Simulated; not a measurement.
# Zn2GaCuS4Sn, a composed functional +U: a self-consistent calculation at fixed positions

Program: an electronic-structure code (development build), plane waves with its own PAW datasets. The cell is a crystal's, with a point defect. It was generated, and needn't be a real material.

## Input

Lengths are in Å, energies in eV and positions fractional. Keys for the starting density, mixing and convergence are left out.

```yaml
crystal:
  lattice:
    - [-0.04804, 5.464494, -0.096852]
    - [5.49779, -0.04804, -0.010433]
    - [2.735174, 2.803834, -5.518975]
  atoms:
    - { symbol: Zn, position: [0.738951, 0.248786, 0.506209] }
    - { symbol: Zn, position: [0.264772, 0.748117, 0.492699] }
    - { symbol: Ga, position: [0.005025, 0.977892, 0.001464] }
    - { symbol: Cu, position: [0.497292, 0.496193, 0.011454] }
    - { symbol: S, position: [0.620531, 0.63216, 0.269632] }
    - { symbol: S, position: [0.358929, 0.881952, 0.74025] }
    - { symbol: S, position: [0.090335, 0.110491, 0.258476] }
    - { symbol: S, position: [0.883366, 0.379846, 0.75531] }
    - { symbol: Sn, position: [0.372129, 0.906483, 0.108409] }
kpoints:
  mp_grid: { grid: [4, 4, 4], shift: [0.5, 0.5, 0.0] }
magnetization:
  spin_polarized: false
scf:
  occupations: { method: fermi_dirac, width: 0.0214 }
  lower_state_search: "off"
hamiltonian:
  pseudopotentials: { kind: paw }
  xc: { exchange: { rpw86: 0.12, b88: 0.88 }, correlation: vwn5 }
  hubbard:
    projectors: all-electron-ortho-atomic
    sites: [{ species: Zn, l: d, u_eff: 3.9 }]
basis:
  ecutwfc: 420
```

## Result

- Free energy: -27020.4383 eV per cell, -3002.2709 eV per atom (its zero depends on the PAW datasets)
- Energy extrapolated to zero smearing: -27020.4349 eV per cell
- Valence electrons: 94
- k-points at the start of the run: 32
- Spin: not polarised

Electrons near each atom are the smooth valence density's integral over a sphere (radii in Å: Zn 1.40, Ga 1.40, Cu 1.40, S 1.32, Sn 1.40). The spheres may overlap, only waves up to 11 Å⁻¹ are summed, and the values aren't ionic charges.

| Atom | Electrons |
|---|---|
| Zn 1 | 11.44 |
| Zn 2 | 12.02 |
| Ga 3 | 12.54 |
| Cu 4 | 18.53 |
| S 5 | 5.73 |
| S 6 | 5.60 |
| S 7 | 5.86 |
| S 8 | 5.43 |
| Sn 9 | 13.29 |

Eigenvalues of the Hubbard occupation matrices (for one spin):

- Zn 1 3d: 1.00 1.00 1.00 1.00 1.00
- Zn 2 3d: 0.99 0.99 1.00 1.00 1.00

Long-wave Fourier components of the smooth valence density, as its integral over the cell times exp(-iG·r), in electrons:

| h k l | d, Å | Re | Im |
|---|---|---|---|
| 0 0 1 | 5.463 | 15.6 | -8.69 |
| 1 0 1 | 4.955 | -14.7 | -0.90 |
| 0 1 1 | 4.919 | 6.26 | 0.30 |
| 0 1 0 | 4.902 | 3.52 | 7.67 |
| 1 0 0 | 4.818 | -14.2 | -8.37 |
| 1 -1 0 | 3.909 | -2.63 | -3.28 |
| 1 1 1 | 3.841 | 0.02 | -6.32 |
| 1 -1 1 | 3.213 | 34.4 | -11.2 |
| 1 1 2 | 3.184 | 33.1 | 10.6 |
| 1 -1 -1 | 3.146 | 34.5 | 3.86 |
| 1 1 0 | 3.102 | 40.3 | -17.9 |
| 1 0 2 | 3.080 | -14.0 | 5.86 |
| 0 1 2 | 3.042 | -1.33 | -3.79 |
| 0 1 -1 | 3.030 | -4.24 | 7.75 |

This state isn't known to be the ground state.
